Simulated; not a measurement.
# BiCs2I6Mo, PBE: a self-consistent calculation at fixed positions

Program: an electronic-structure code (development build), plane waves with its own PAW datasets. The cell is a known structure type with other elements put in, at an estimated volume. It was generated, and needn't be a real material.

## Input

Lengths are in Å, energies in eV and positions fractional. Keys for the starting density, mixing and convergence are left out.

```yaml
crystal:
  lattice:
    - [0.0, 5.91711, 5.91711]
    - [5.91711, 0.0, 5.91711]
    - [5.91711, 5.91711, 0.0]
  atoms:
    - { symbol: Bi, position: [0.5, 0.5, 0.5] }
    - { symbol: Cs, position: [0.25, 0.25, 0.25] }
    - { symbol: Cs, position: [0.75, 0.75, 0.75] }
    - { symbol: I, position: [0.782, 0.218, 0.218] }
    - { symbol: I, position: [0.218, 0.782, 0.218] }
    - { symbol: I, position: [0.218, 0.782, 0.782] }
    - { symbol: I, position: [0.782, 0.218, 0.782] }
    - { symbol: I, position: [0.218, 0.218, 0.782] }
    - { symbol: I, position: [0.782, 0.782, 0.218] }
    - { symbol: Mo, position: [0.0, 0.0, 0.0] }
kpoints:
  mp_grid: { grid: [3, 3, 3], shift: [0.0, 0.0, 0.0] }
magnetization:
  spin_polarized: false
scf:
  occupations: { method: fermi_dirac }
  lower_state_search: "off"
hamiltonian:
  pseudopotentials: { kind: paw }
  xc: pbe
basis:
  ecutwfc: 420
```

## Result

- Free energy: -73775.2457 eV per cell, -7377.5246 eV per atom (its zero depends on the PAW datasets)
- Energy extrapolated to zero smearing: -73775.0283 eV per cell
- Valence electrons: 149
- k-points at the start of the run: 4
- Spin: not polarised

Electrons near each atom are the smooth valence density's integral over a sphere (radii in Å: Bi 1.40, Cs 1.40, I 1.40, Mo 1.40). The spheres may overlap, only waves up to 11 Å⁻¹ are summed, and the values aren't ionic charges.

| Atom | Electrons |
|---|---|
| Bi 1 | 12.62 |
| Cs 2 | 6.67 |
| Cs 3 | 6.67 |
| I 4 | 15.18 |
| I 5 | 15.18 |
| I 6 | 15.18 |
| I 7 | 15.18 |
| I 8 | 15.18 |
| I 9 | 15.18 |
| Mo 10 | 13.02 |

Long-wave Fourier components of the smooth valence density, as its integral over the cell times exp(-iG·r), in electrons:

| h k l | d, Å | Re | Im |
|---|---|---|---|
| 0 0 1 | 6.832 | 17.5 | 0.00 |
| 0 1 0 | 6.832 | 17.5 | 0.00 |
| 1 0 0 | 6.832 | 17.5 | 0.00 |
| 1 1 1 | 6.832 | 17.5 | 0.00 |
| 0 1 1 | 5.917 | 42.8 | 0.00 |
| 1 0 1 | 5.917 | 42.8 | 0.00 |
| 1 1 0 | 5.917 | 42.8 | 0.00 |
| 0 1 -1 | 4.184 | 8.66 | 0.00 |
| 1 0 -1 | 4.184 | 8.66 | 0.00 |
| 1 1 2 | 4.184 | 8.66 | 0.00 |
| 1 -1 0 | 4.184 | 8.66 | 0.00 |
| 1 2 1 | 4.184 | 8.66 | 0.00 |
| 2 1 1 | 4.184 | 8.66 | 0.00 |
| 1 1 -1 | 3.568 | -4.04 | 0.00 |

This state isn't known to be the ground state.
